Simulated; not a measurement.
# Sr4Br8, r2SCAN: a self-consistent calculation at fixed positions

Program: an electronic-structure code (development build), plane waves with its own PAW datasets. The cell is a known structure type with other elements put in, at an estimated volume. It was generated, and needn't be a real material.

## Input

Lengths are in Å, energies in eV and positions fractional. Keys for the starting density, mixing and convergence are left out.

```yaml
crystal:
  lattice:
    - [8.0328, 0.0, 0.0]
    - [0.0, 9.600001, 0.0]
    - [0.0, 0.0, 4.823962]
  atoms:
    - { symbol: Sr, position: [0.2504, 0.118, 0.25] }
    - { symbol: Sr, position: [0.7496, 0.882, 0.75] }
    - { symbol: Sr, position: [0.7504, 0.382, 0.25] }
    - { symbol: Sr, position: [0.2496, 0.618, 0.75] }
    - { symbol: Br, position: [0.356, 0.431, 0.25] }
    - { symbol: Br, position: [0.644, 0.569, 0.75] }
    - { symbol: Br, position: [0.856, 0.069, 0.25] }
    - { symbol: Br, position: [0.144, 0.931, 0.75] }
    - { symbol: Br, position: [0.027, 0.329, 0.75] }
    - { symbol: Br, position: [0.973, 0.671, 0.25] }
    - { symbol: Br, position: [0.527, 0.171, 0.75] }
    - { symbol: Br, position: [0.473, 0.829, 0.25] }
kpoints:
  mp_grid: { grid: [3, 2, 4], shift: [0.5, 0.5, 0.0] }
magnetization:
  spin_polarized: false
scf:
  occupations: { method: fermi_dirac }
  lower_state_search: "off"
hamiltonian:
  pseudopotentials: { kind: paw }
  xc: r2scan
basis:
  ecutwfc: 500
```

## Result

- Free energy: -36592.2090 eV per cell, -3049.3507 eV per atom (its zero depends on the PAW datasets)
- Energy extrapolated to zero smearing: -36592.2090 eV per cell
- Valence electrons: 96
- k-points at the start of the run: 6
- Spin: not polarised

Electrons near each atom are the smooth valence density's integral over a sphere (radii in Å: Sr 1.40, Br 1.40). The spheres may overlap, only waves up to 11 Å⁻¹ are summed, and the values aren't ionic charges.

| Atom | Electrons |
|---|---|
| Sr 1 | 7.92 |
| Sr 2 | 7.92 |
| Sr 3 | 7.92 |
| Sr 4 | 7.92 |
| Br 5 | 6.18 |
| Br 6 | 6.18 |
| Br 7 | 6.18 |
| Br 8 | 6.18 |
| Br 9 | 6.12 |
| Br 10 | 6.12 |
| Br 11 | 6.12 |
| Br 12 | 6.12 |

Long-wave Fourier components of the smooth valence density, as its integral over the cell times exp(-iG·r), in electrons:

| h k l | d, Å | Re | Im |
|---|---|---|---|
| 1 1 0 | 6.161 | 2.05 | 0.00 |
| 1 -1 0 | 6.161 | 2.05 | 0.00 |
| 0 2 0 | 4.800 | 4.58 | 0.00 |
| 0 1 1 | 4.310 | -8.54 | 0.00 |
| 0 1 -1 | 4.310 | 8.54 | 0.00 |
| 1 2 0 | 4.120 | -11.2 | 0.00 |
| 1 -2 0 | 4.120 | 11.2 | 0.00 |
| 2 0 0 | 4.016 | -11.9 | 0.00 |
| 1 1 1 | 3.798 | -6.63 | 0.00 |
| 1 1 -1 | 3.798 | 6.63 | 0.00 |
| 1 -1 1 | 3.798 | -6.63 | 0.00 |
| 1 -1 -1 | 3.798 | 6.63 | 0.00 |
| 2 1 0 | 3.705 | 2.04 | 0.00 |
| 2 -1 0 | 3.705 | -2.04 | 0.00 |

This state isn't known to be the ground state.
